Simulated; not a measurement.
# HgSnCu2S4, r2SCAN: a self-consistent calculation at fixed positions

Program: an electronic-structure code (development build), plane waves with its own PAW datasets. The cell is strained, with displaced atoms. It was generated, and needn't be a real material.

## Input

Lengths are in Å, energies in eV and positions fractional. Keys for the starting density, mixing and convergence are left out.

```yaml
crystal:
  lattice:
    - [0.033215, 5.640952, -0.011946]
    - [5.44808, 0.033215, -0.079649]
    - [2.818158, 2.848709, -5.494442]
  atoms:
    - { symbol: Hg, position: [0.921164, 0.955604, 0.076373] }
    - { symbol: Sn, position: [0.476636, 0.483551, 0.065002] }
    - { symbol: Cu, position: [0.218431, 0.675838, 0.517408] }
    - { symbol: Cu, position: [0.759421, 0.240772, 0.505321] }
    - { symbol: S, position: [0.631228, 0.599494, 0.259894] }
    - { symbol: S, position: [0.336428, 0.863823, 0.739803] }
    - { symbol: S, position: [0.097513, 0.125936, 0.296629] }
    - { symbol: S, position: [0.881644, 0.352457, 0.760063] }
kpoints:
  mp_grid: { grid: [4, 4, 4], shift: [0.5, 0.5, 0.0] }
magnetization:
  spin_polarized: false
scf:
  occupations: { method: fermi_dirac }
  lower_state_search: "off"
hamiltonian:
  pseudopotentials: { kind: paw }
  xc: r2scan
basis:
  ecutwfc: 500
```

## Result

- Free energy: -36752.0959 eV per cell, -4594.0120 eV per atom (its zero depends on the PAW datasets)
- Energy extrapolated to zero smearing: -36752.0933 eV per cell
- Valence electrons: 96
- k-points at the start of the run: 32
- Spin: not polarised

Electrons near each atom are the smooth valence density's integral over a sphere (radii in Å: Hg 1.40, Sn 1.40, Cu 1.40, S 1.32). The spheres may overlap, only waves up to 11 Å⁻¹ are summed, and the values aren't ionic charges.

| Atom | Electrons |
|---|---|
| Hg 1 | 18.98 |
| Sn 2 | 12.43 |
| Cu 3 | 18.70 |
| Cu 4 | 18.74 |
| S 5 | 6.06 |
| S 6 | 5.25 |
| S 7 | 5.56 |
| S 8 | 5.54 |

Long-wave Fourier components of the smooth valence density, as its integral over the cell times exp(-iG·r), in electrons:

| h k l | d, Å | Re | Im |
|---|---|---|---|
| 0 0 1 | 5.447 | -10.7 | -9.52 |
| 1 0 1 | 5.017 | 3.95 | 4.53 |
| 1 0 0 | 5.001 | 9.66 | 6.41 |
| 0 1 1 | 4.928 | 9.89 | 2.22 |
| 0 1 0 | 4.816 | -1.94 | 0.85 |
| 1 1 1 | 3.941 | -6.12 | -3.37 |
| 1 -1 0 | 3.895 | -7.35 | 9.72 |
| 1 1 2 | 3.230 | 48.8 | 9.82 |
| 1 -1 -1 | 3.195 | 46.5 | 19.7 |
| 1 1 0 | 3.158 | 46.0 | 9.14 |
| 1 -1 1 | 3.142 | 47.8 | -25.2 |
| 0 1 2 | 3.062 | 1.82 | -2.54 |
| 1 0 2 | 3.059 | 6.00 | 0.54 |
| 1 0 -1 | 3.048 | -6.01 | 5.75 |

This state isn't known to be the ground state.
